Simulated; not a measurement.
# LuPd2O4, LDA with spin-orbit coupling: a self-consistent calculation at fixed positions

Program: an electronic-structure code (development build), plane waves with its own PAW datasets. The cell is a known structure type with other elements put in, at an estimated volume. It was generated, and needn't be a real material.

## Input

Lengths are in Å, energies in eV and positions fractional. Keys for the starting density, mixing and convergence are left out.

```yaml
crystal:
  lattice:
    - [3.521389, 0.0, 0.0]
    - [-1.760694, 3.049615, 0.0]
    - [0.0, -2.033073, 8.624537]
  atoms:
    - { symbol: Lu, position: [0.0, 0.0, 0.0] }
    - { symbol: Pd, position: [0.21518, 0.43036, 0.64554], spin: 1, spin_axis: [0.0, -0.22944, 0.97332] }
    - { symbol: Pd, position: [0.78482, 0.56964, 0.35446], spin: 1, spin_axis: [0.0, -0.22944, 0.97332] }
    - { symbol: O, position: [0.1281, 0.2562, 0.3843] }
    - { symbol: O, position: [0.8719, 0.7438, 0.6157] }
    - { symbol: O, position: [0.2926, 0.5852, 0.8778] }
    - { symbol: O, position: [0.7074, 0.4148, 0.1222] }
kpoints:
  mp_grid: { grid: [6, 6, 2], shift: [0.0, 0.5, 0.5] }
magnetization:
  noncollinear: true
  spin_orbit: true
scf:
  occupations: { method: fermi_dirac }
hamiltonian:
  pseudopotentials: { kind: paw_fr }
  xc: lda
basis:
  ecutwfc: 420
```

## Result

- Free energy: -30422.5000 eV per cell, -4346.0714 eV per atom (its zero depends on the PAW datasets)
- Energy extrapolated to zero smearing: -30422.4465 eV per cell
- Valence electrons: 85
- k-points at the start of the run: 21
- Spin: spinor wavefunctions, with every site's spin moment under 0.01 μB

Electrons near each atom are the smooth valence density's integral over a sphere (radii in Å: Lu 1.40, Pd 1.40, O 0.95). The spheres may overlap, only waves up to 11 Å⁻¹ are summed, and the values aren't ionic charges.

| Atom | Electrons |
|---|---|
| Lu 1 | 22.98 |
| Pd 2 | 17.50 |
| Pd 3 | 17.50 |
| O 4 | 5.57 |
| O 5 | 5.57 |
| O 6 | 5.67 |
| O 7 | 5.67 |

Long-wave Fourier components of the smooth valence density, as its integral over the cell times exp(-iG·r), in electrons:

| h k l | d, Å | Re | Im |
|---|---|---|---|
| 0 0 1 | 8.624 | 2.59 | 0.00 |
| 0 0 2 | 4.312 | 14.6 | 0.00 |
| 0 1 -1 | 3.029 | 26.0 | 0.00 |
| 1 0 0 | 3.029 | 26.0 | 0.00 |
| 1 -1 0 | 3.029 | 26.0 | 0.00 |
| 0 1 0 | 2.968 | -11.6 | 0.00 |
| 1 0 -1 | 2.968 | -11.6 | 0.00 |
| 1 -1 1 | 2.968 | -11.6 | 0.00 |
| 0 0 3 | 2.875 | 36.6 | 0.00 |
| 0 1 -2 | 2.758 | 25.9 | 0.00 |
| 1 0 1 | 2.758 | 25.9 | 0.00 |
| 1 -1 -1 | 2.758 | 25.9 | 0.00 |
| 0 1 1 | 2.627 | 21.1 | 0.00 |
| 1 0 -2 | 2.627 | 21.1 | 0.00 |

This state isn't known to be the ground state.
